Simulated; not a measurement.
# NdBi2O4Cl, PBE: a self-consistent calculation at fixed positions

Program: an electronic-structure code (development build), plane waves with its own PAW datasets. The cell is a slab in vacuum. It was generated, and needn't be a real material.

## Input

Lengths are in Å, energies in eV and positions fractional. Keys for the starting density, mixing and convergence are left out.

```yaml
crystal:
  lattice:
    - [8.892685, 0.0, 0.0]
    - [0.046924, -3.726582, 0.0]
    - [0.0, 0.0, 14.880369]
  atoms:
    - { symbol: Nd, position: [0.008396, 0.035408, 0.194413] }
    - { symbol: Bi, position: [0.711644, 0.521871, 0.064033] }
    - { symbol: Bi, position: [0.291601, 0.525543, 0.062059] }
    - { symbol: O, position: [0.846479, 0.99747, 0.064452] }
    - { symbol: O, position: [0.850964, 0.531594, 0.189701] }
    - { symbol: O, position: [0.163726, 0.020888, 0.060841] }
    - { symbol: O, position: [0.17181, 0.515786, 0.184803] }
    - { symbol: Cl, position: [0.49477, 0.0043, 0.194642] }
kpoints:
  mp_grid: { grid: [2, 5, 1], shift: [0.5, 0.0, 0.0] }
magnetization:
  spin_polarized: false
scf:
  occupations: { method: fermi_dirac }
  lower_state_search: "off"
hamiltonian:
  pseudopotentials: { kind: paw }
  xc: pbe
basis:
  ecutwfc: 420
```

## Result

- Free energy: -35474.0131 eV per cell, -4434.2516 eV per atom (its zero depends on the PAW datasets)
- Energy extrapolated to zero smearing: -35473.6898 eV per cell
- Valence electrons: 75
- k-points at the start of the run: 5
- Spin: not polarised

Electrons near each atom are the smooth valence density's integral over a sphere (radii in Å: Nd 1.40, Bi 1.40, O 0.95, Cl 1.28). The spheres may overlap, only waves up to 11 Å⁻¹ are summed, and the values aren't ionic charges.

| Atom | Electrons |
|---|---|
| Nd 1 | 11.57 |
| Bi 2 | 12.69 |
| Bi 3 | 12.78 |
| O 4 | 5.61 |
| O 5 | 5.61 |
| O 6 | 5.64 |
| O 7 | 5.64 |
| Cl 8 | 6.11 |

Long-wave Fourier components of the smooth valence density, as its integral over the cell times exp(-iG·r), in electrons:

| h k l | d, Å | Re | Im |
|---|---|---|---|
| 0 0 1 | 14.880 | 49.2 | -45.9 |
| 1 0 0 | 8.892 | 11.7 | -1.45 |
| 1 0 1 | 7.633 | 3.37 | -11.6 |
| 1 0 -1 | 7.633 | 5.24 | 9.88 |
| 0 0 2 | 7.440 | 4.27 | -47.0 |
| 1 0 2 | 5.706 | -8.52 | -7.43 |
| 1 0 -2 | 5.706 | -6.99 | 7.83 |
| 0 0 3 | 4.960 | -11.2 | -19.1 |
| 2 0 0 | 4.446 | -13.1 | 0.71 |
| 1 0 3 | 4.332 | -8.56 | 4.25 |
| 1 0 -3 | 4.332 | -9.00 | -3.40 |
| 2 0 1 | 4.260 | -17.2 | 0.16 |
| 2 0 -1 | 4.260 | -17.9 | 0.81 |
| 2 0 2 | 3.817 | -21.2 | 9.79 |

This state isn't known to be the ground state.
